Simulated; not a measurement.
# Ru2In8F2, a composed functional: a self-consistent calculation at fixed positions

Program: an electronic-structure code (development build), plane waves with its own PAW datasets. The cell is a known structure type with other elements put in, then strained and with its atoms displaced. It was generated, and needn't be a real material.

## Input

Lengths are in Å, energies in eV and positions fractional. Keys for the starting density, mixing and convergence are left out.

```yaml
crystal:
  lattice:
    - [4.228902, 0.000592, 0.012791]
    - [2.113339, -7.641242, -0.018885]
    - [-0.021199, -0.022284, -6.751104]
  atoms:
    - { symbol: Ru, position: [0.78798, 0.447841, 0.737767] }
    - { symbol: Ru, position: [0.217257, 0.555569, 0.24181] }
    - { symbol: In, position: [0.938729, 0.147409, 0.748246] }
    - { symbol: In, position: [0.097362, 0.857388, 0.260416] }
    - { symbol: In, position: [0.507783, 0.002511, 0.997792] }
    - { symbol: In, position: [0.480153, 0.99609, 0.501349] }
    - { symbol: F, position: [0.108626, 0.767454, 0.743381] }
    - { symbol: F, position: [0.879032, 0.232081, 0.245143] }
    - { symbol: In, position: [0.316465, 0.36733, 0.966576] }
    - { symbol: In, position: [0.678247, 0.63644, 0.45603] }
    - { symbol: In, position: [0.684346, 0.633118, 0.049802] }
    - { symbol: In, position: [0.319689, 0.370882, 0.540061] }
kpoints:
  mp_grid: { grid: [5, 3, 3], shift: [0.0, 0.0, 0.5] }
magnetization:
  spin_polarized: false
scf:
  occupations: { method: fermi_dirac }
  lower_state_search: "off"
hamiltonian:
  pseudopotentials: { kind: paw }
  xc: { exchange: { rpw86: 0.57, slater: 0.43 }, correlation: lyp }
basis:
  ecutwfc: 420
```

## Result

- Free energy: -57551.1239 eV per cell, -4795.9270 eV per atom (its zero depends on the PAW datasets)
- Energy extrapolated to zero smearing: -57551.0386 eV per cell
- Valence electrons: 150
- k-points at the start of the run: 23
- Spin: not polarised

Electrons near each atom are the smooth valence density's integral over a sphere (radii in Å: Ru 1.40, In 1.40, F 0.96). The spheres may overlap, only waves up to 11 Å⁻¹ are summed, and the values aren't ionic charges.

| Atom | Electrons |
|---|---|
| Ru 1 | 15.76 |
| Ru 2 | 15.86 |
| In 3 | 11.83 |
| In 4 | 11.83 |
| In 5 | 11.58 |
| In 6 | 11.61 |
| F 7 | 6.59 |
| F 8 | 6.60 |
| In 9 | 11.86 |
| In 10 | 11.93 |
| In 11 | 11.87 |
| In 12 | 11.87 |

Long-wave Fourier components of the smooth valence density, as its integral over the cell times exp(-iG·r), in electrons:

| h k l | d, Å | Re | Im |
|---|---|---|---|
| 0 1 0 | 7.641 | -20.0 | 0.57 |
| 0 0 1 | 6.751 | -1.33 | -1.15 |
| 0 1 1 | 5.076 | 20.2 | -0.52 |
| 0 1 -1 | 5.043 | -20.4 | -1.87 |
| 1 0 0 | 4.076 | -3.17 | -2.35 |
| 1 1 0 | 4.075 | -4.27 | -2.55 |
| 0 2 0 | 3.821 | 16.1 | -0.04 |
| 1 0 -1 | 3.501 | 13.4 | -1.31 |
| 1 1 -1 | 3.495 | -13.7 | 4.39 |
| 1 1 1 | 3.482 | 11.3 | 1.47 |
| 1 0 1 | 3.478 | -13.9 | 2.38 |
| 0 0 2 | 3.375 | -4.37 | -3.74 |
| 0 2 1 | 3.335 | -8.62 | -1.72 |
| 0 2 -1 | 3.316 | 8.47 | -2.23 |

This state isn't known to be the ground state.
